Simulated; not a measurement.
# Ba2Ti2O6, r2SCAN: a self-consistent calculation at fixed positions

Program: an electronic-structure code (development build), plane waves with its own PAW datasets. The cell matches entry 2100858 of the Crystallography Open Database, at 0.983 times its volume per atom.

## Input

Lengths are in Å, energies in eV and positions fractional. Keys for the starting density, mixing and convergence are left out.

```yaml
crystal:
  lattice:
    - [3.97717391, 0.0, 0.0]
    - [0.0, 3.97717391, 0.0]
    - [0.0, 0.0, 7.99054191]
  atoms:
    - { symbol: Ba, position: [0.0, 0.0, 0.0] }
    - { symbol: Ba, position: [0.0, 0.0, 0.5] }
    - { symbol: Ti, position: [0.5, 0.5, 0.241] }
    - { symbol: Ti, position: [0.5, 0.5, 0.741] }
    - { symbol: O, position: [0.5, 0.5, 0.008] }
    - { symbol: O, position: [0.5, 0.5, 0.508] }
    - { symbol: O, position: [0.5, 0.0, 0.2575] }
    - { symbol: O, position: [0.5, 0.0, 0.7575] }
    - { symbol: O, position: [0.0, 0.5, 0.2575] }
    - { symbol: O, position: [0.0, 0.5, 0.7575] }
kpoints:
  mp_grid: { grid: [5, 5, 3], shift: [0.5, 0.5, 0.5] }
magnetization:
  spin_polarized: true
scf:
  occupations: { method: fermi_dirac }
hamiltonian:
  pseudopotentials: { kind: paw }
  xc: r2scan
basis:
  ecutwfc: 500
```

## Result

- Free energy: -20367.6005 eV per cell, -2036.7600 eV per atom (its zero depends on the PAW datasets)
- Energy extrapolated to zero smearing: -20367.6005 eV per cell
- Valence electrons: 80
- k-points at the start of the run: 12
- Spin: collinear, with every site's spin moment under 0.01 μB

Electrons near each atom are the smooth valence density's integral over a sphere (radii in Å: Ba 1.40, Ti 1.40, O 0.95). The spheres may overlap, only waves up to 11 Å⁻¹ are summed, and the values aren't ionic charges.

| Atom | Electrons |
|---|---|
| Ba 1 | 7.44 |
| Ba 2 | 7.44 |
| Ti 3 | 11.79 |
| Ti 4 | 11.79 |
| O 5 | 5.76 |
| O 6 | 5.76 |
| O 7 | 5.75 |
| O 8 | 5.75 |
| O 9 | 5.75 |
| O 10 | 5.75 |

Long-wave Fourier components of the smooth valence density, as its integral over the cell times exp(-iG·r), in electrons:

| h k l | d, Å | Re | Im |
|---|---|---|---|
| 0 0 2 | 3.995 | -16.9 | -1.07 |
| 0 1 0 | 3.977 | -17.0 | 0.00 |
| 1 0 0 | 3.977 | -17.0 | 0.00 |
| 0 1 2 | 2.819 | 10.9 | 2.46 |
| 0 1 -2 | 2.819 | 10.9 | -2.46 |
| 1 0 2 | 2.819 | 10.9 | 2.46 |
| 1 0 -2 | 2.819 | 10.9 | -2.46 |
| 1 1 0 | 2.812 | 10.8 | 0.00 |
| 1 -1 0 | 2.812 | 10.8 | 0.00 |
| 1 1 2 | 2.300 | 14.1 | -3.42 |
| 1 1 -2 | 2.300 | 14.1 | 3.42 |
| 1 -1 2 | 2.300 | 14.1 | -3.42 |
| 1 -1 -2 | 2.300 | 14.1 | 3.42 |
| 0 0 4 | 1.998 | 29.0 | -1.45 |

This state isn't known to be the ground state.
